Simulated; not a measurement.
# C6Sc2Sb6, PBE: a self-consistent calculation at fixed positions

Program: an electronic-structure code (development build), plane waves with its own PAW datasets. The cell is a known structure type with other elements put in, then strained and with its atoms displaced. It was generated, and needn't be a real material.

## Input

Lengths are in Å, energies in eV and positions fractional. Keys for the starting density, mixing and convergence are left out.

```yaml
crystal:
  lattice:
    - [3.909504, 0.088478, 0.010499]
    - [-1.878128, 3.405081, -0.050121]
    - [0.052497, -0.25908, 19.644396]
  atoms:
    - { symbol: C, position: [0.348766, 0.672541, 0.250924] }
    - { symbol: C, position: [0.693731, 0.337261, 0.746092] }
    - { symbol: C, position: [0.34435, 0.678804, 0.591484] }
    - { symbol: C, position: [0.674728, 0.348603, 0.088218] }
    - { symbol: C, position: [0.314492, 0.6516, 0.916005] }
    - { symbol: C, position: [0.690953, 0.354534, 0.41302] }
    - { symbol: Sc, position: [0.016183, 0.033251, 0.999593] }
    - { symbol: Sc, position: [0.001847, 0.021107, 0.497389] }
    - { symbol: Sb, position: [0.325558, 0.674508, 0.127737] }
    - { symbol: Sb, position: [0.675937, 0.352116, 0.631761] }
    - { symbol: Sb, position: [0.32653, 0.6528, 0.370404] }
    - { symbol: Sb, position: [0.655378, 0.324996, 0.872766] }
    - { symbol: Sb, position: [0.316852, 0.667864, 0.746475] }
    - { symbol: Sb, position: [0.674248, 0.340346, 0.250076] }
kpoints:
  mp_grid: { grid: [5, 5, 1], shift: [0.5, 0.5, 0.5] }
magnetization:
  spin_polarized: false
scf:
  occupations: { method: fermi_dirac }
  lower_state_search: "off"
hamiltonian:
  pseudopotentials: { kind: paw }
  xc: pbe
basis:
  ecutwfc: 420
```

## Result

- Free energy: -44665.3294 eV per cell, -3190.3807 eV per atom (its zero depends on the PAW datasets)
- Energy extrapolated to zero smearing: -44665.1697 eV per cell
- Valence electrons: 136
- k-points at the start of the run: 13
- Spin: not polarised

Electrons near each atom are the smooth valence density's integral over a sphere (radii in Å: C 1.06, Sc 1.40, Sb 1.40). The spheres may overlap, only waves up to 11 Å⁻¹ are summed, and the values aren't ionic charges.

| Atom | Electrons |
|---|---|
| C 1 | 3.67 |
| C 2 | 3.70 |
| C 3 | 3.41 |
| C 4 | 3.42 |
| C 5 | 3.42 |
| C 6 | 3.42 |
| Sc 7 | 9.26 |
| Sc 8 | 9.23 |
| Sb 9 | 13.05 |
| Sb 10 | 13.11 |
| Sb 11 | 13.06 |
| Sb 12 | 13.01 |
| Sb 13 | 13.18 |
| Sb 14 | 13.18 |

Long-wave Fourier components of the smooth valence density, as its integral over the cell times exp(-iG·r), in electrons:

| h k l | d, Å | Re | Im |
|---|---|---|---|
| 0 0 1 | 19.639 | 0.06 | -0.05 |
| 0 0 2 | 9.819 | -11.3 | -0.51 |
| 0 0 3 | 6.546 | 2.67 | -0.71 |
| 0 0 4 | 4.910 | -7.62 | 3.15 |
| 0 0 5 | 3.928 | -3.06 | -0.96 |
| 1 0 0 | 3.466 | -21.0 | -0.99 |
| 0 1 0 | 3.446 | -25.6 | -1.58 |
| 1 0 -1 | 3.418 | 6.14 | -1.39 |
| 0 1 -1 | 3.409 | -5.83 | -1.34 |
| 1 0 1 | 3.409 | -7.38 | -1.08 |
| 0 1 1 | 3.379 | 8.52 | -0.83 |
| 1 -1 0 | 3.335 | -24.2 | 0.56 |
| 1 -1 1 | 3.298 | 6.71 | -1.43 |
| 0 1 -2 | 3.279 | 21.9 | -2.79 |

This state isn't known to be the ground state.
